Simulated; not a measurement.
# Fe2C2O6, PBE +U: a self-consistent calculation at fixed positions

Program: an electronic-structure code (development build), plane waves with its own PAW datasets. The cell matches entry 9016599 of the Crystallography Open Database, at 1.015 times its volume per atom.

## Input

Lengths are in Å, energies in eV and positions fractional. Keys for the starting density, mixing and convergence are left out.

```yaml
crystal:
  lattice:
    - [2.29906329, 1.32736608, 4.78740859]
    - [-2.29906329, 1.32736608, 4.78740859]
    - [0.0, -2.65473215, 4.78740859]
  atoms:
    - { symbol: Fe, position: [0.0, 0.0, 0.0], spin: 4.0 }
    - { symbol: Fe, position: [0.5, 0.5, 0.5], spin: -4.0 }
    - { symbol: C, position: [0.25, 0.25, 0.25] }
    - { symbol: C, position: [0.75, 0.75, 0.75] }
    - { symbol: O, position: [0.5277, 0.9723, 0.25] }
    - { symbol: O, position: [0.25, 0.5277, 0.9723] }
    - { symbol: O, position: [0.9723, 0.25, 0.5277] }
    - { symbol: O, position: [0.4723, 0.0277, 0.75] }
    - { symbol: O, position: [0.75, 0.4723, 0.0277] }
    - { symbol: O, position: [0.0277, 0.75, 0.4723] }
kpoints:
  mp_grid: { grid: [5, 5, 5], shift: [0.5, 0.5, 0.5] }
magnetization:
  spin_polarized: true
scf:
  occupations: { method: fermi_dirac }
  lower_state_search: "off"
hamiltonian:
  pseudopotentials: { kind: paw }
  xc: pbe
  hubbard:
    projectors: all-electron-ortho-atomic
    sites: [{ l: d, u_eff: 2.32, site: 0 }, { l: d, u_eff: 2.32, site: 1 }]
basis:
  ecutwfc: 420
```

## Result

- Free energy: -12862.8267 eV per cell, -1286.2827 eV per atom (its zero depends on the PAW datasets)
- Energy extrapolated to zero smearing: -12862.8267 eV per cell
- Valence electrons: 76
- k-points at the start of the run: 63 (the crystal's symmetry wasn't imposed)
- Spin: collinear
- Total spin moment of the cell: about 0.0 μB

Electrons near each atom are the smooth valence density's integral over a sphere (radii in Å: Fe 1.40, C 1.06, O 0.95). The spheres may overlap, only waves up to 11 Å⁻¹ are summed, and the values aren't ionic charges. The spin moments are the program's own, from other spheres that don't overlap.

| Atom | Electrons | Spin moment, μB |
|---|---|---|
| Fe 1 | 15.69 | 3.35 |
| Fe 2 | 15.69 | -3.35 |
| C 3 | 6.08 | 0.00 |
| C 4 | 6.08 | 0.00 |
| O 5 | 6.04 | 0.00 |
| O 6 | 6.04 | 0.00 |
| O 7 | 6.04 | 0.00 |
| O 8 | 6.04 | 0.00 |
| O 9 | 6.04 | 0.00 |
| O 10 | 6.04 | 0.00 |

Long-wave Fourier components of the smooth valence density, as its integral over the cell times exp(-iG·r), in electrons:

| h k l | d, Å | Re | Im |
|---|---|---|---|
| 0 0 1 | 3.837 | 0.03 | 0.00 |
| 1 0 0 | 3.837 | -0.03 | 0.00 |
| 1 1 0 | 3.482 | 13.4 | 0.00 |
| 0 1 1 | 3.482 | 13.4 | 0.00 |
| 1 0 1 | 3.482 | 13.3 | 0.00 |
| 1 1 2 | 2.667 | 30.0 | 0.00 |
| 2 1 1 | 2.667 | 30.0 | 0.00 |
| 1 2 1 | 2.667 | 30.1 | 0.00 |
| 2 2 2 | 2.394 | -5.77 | 0.00 |
| 2 2 1 | 2.330 | -0.18 | 0.00 |
| 1 2 2 | 2.330 | 0.18 | 0.00 |
| 0 1 -1 | 2.299 | 12.5 | 0.00 |
| 1 0 -1 | 2.299 | 12.6 | 0.00 |
| 1 -1 0 | 2.299 | 12.5 | 0.00 |

This state isn't known to be the ground state.
